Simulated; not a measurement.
# CsCl, PBE: a self-consistent calculation at fixed positions

Program: an electronic-structure code (development build), plane waves with its own PAW datasets. The cell matches entry 9008620 of the Crystallography Open Database, at 1.008 times its volume per atom.

## Input

Lengths are in Å, energies in eV and positions fractional. Keys for the starting density, mixing and convergence are left out.

```yaml
crystal:
  lattice:
    - [0.0, 3.519297, 3.519297]
    - [3.519297, 0.0, 3.519297]
    - [3.519297, 3.519297, 0.0]
  atoms:
    - { symbol: Cs, position: [0.0, 0.0, 0.0] }
    - { symbol: Cl, position: [0.5, 0.5, 0.5] }
kpoints:
  mp_grid: { grid: [5, 5, 5], shift: [0.0, 0.0, 0.0] }
magnetization:
  spin_polarized: false
scf:
  occupations: { method: fermi_dirac }
  lower_state_search: "off"
hamiltonian:
  pseudopotentials: { kind: paw }
  xc: pbe
basis:
  ecutwfc: 420
```

## Result

- Free energy: -6754.2283 eV per cell, -3377.1142 eV per atom (its zero depends on the PAW datasets)
- Energy extrapolated to zero smearing: -6754.2283 eV per cell
- Valence electrons: 16
- k-points at the start of the run: 10
- Spin: not polarised

Electrons near each atom are the smooth valence density's integral over a sphere (radii in Å: Cs 1.40, Cl 1.28). The spheres may overlap, only waves up to 11 Å⁻¹ are summed, and the values aren't ionic charges.

| Atom | Electrons |
|---|---|
| Cs 1 | 6.69 |
| Cl 2 | 6.20 |

Long-wave Fourier components of the smooth valence density, as its integral over the cell times exp(-iG·r), in electrons:

| h k l | d, Å | Re | Im |
|---|---|---|---|
| 0 1 0 | 4.064 | -0.21 | 0.00 |
| 1 0 0 | 4.064 | -0.21 | 0.00 |
| 0 0 1 | 4.064 | -0.21 | 0.00 |
| 1 1 1 | 4.064 | -0.21 | 0.00 |
| 0 1 1 | 3.519 | 8.36 | 0.00 |
| 1 0 1 | 3.519 | 8.36 | 0.00 |
| 1 1 0 | 3.519 | 8.36 | 0.00 |
| 1 -1 0 | 2.489 | 4.34 | 0.00 |
| 0 1 -1 | 2.489 | 4.34 | 0.00 |
| 1 0 -1 | 2.489 | 4.34 | 0.00 |
| 1 2 1 | 2.489 | 4.34 | 0.00 |
| 2 1 1 | 2.489 | 4.34 | 0.00 |
| 1 1 2 | 2.489 | 4.34 | 0.00 |
| 0 2 1 | 2.122 | -0.71 | 0.00 |

This state isn't known to be the ground state.
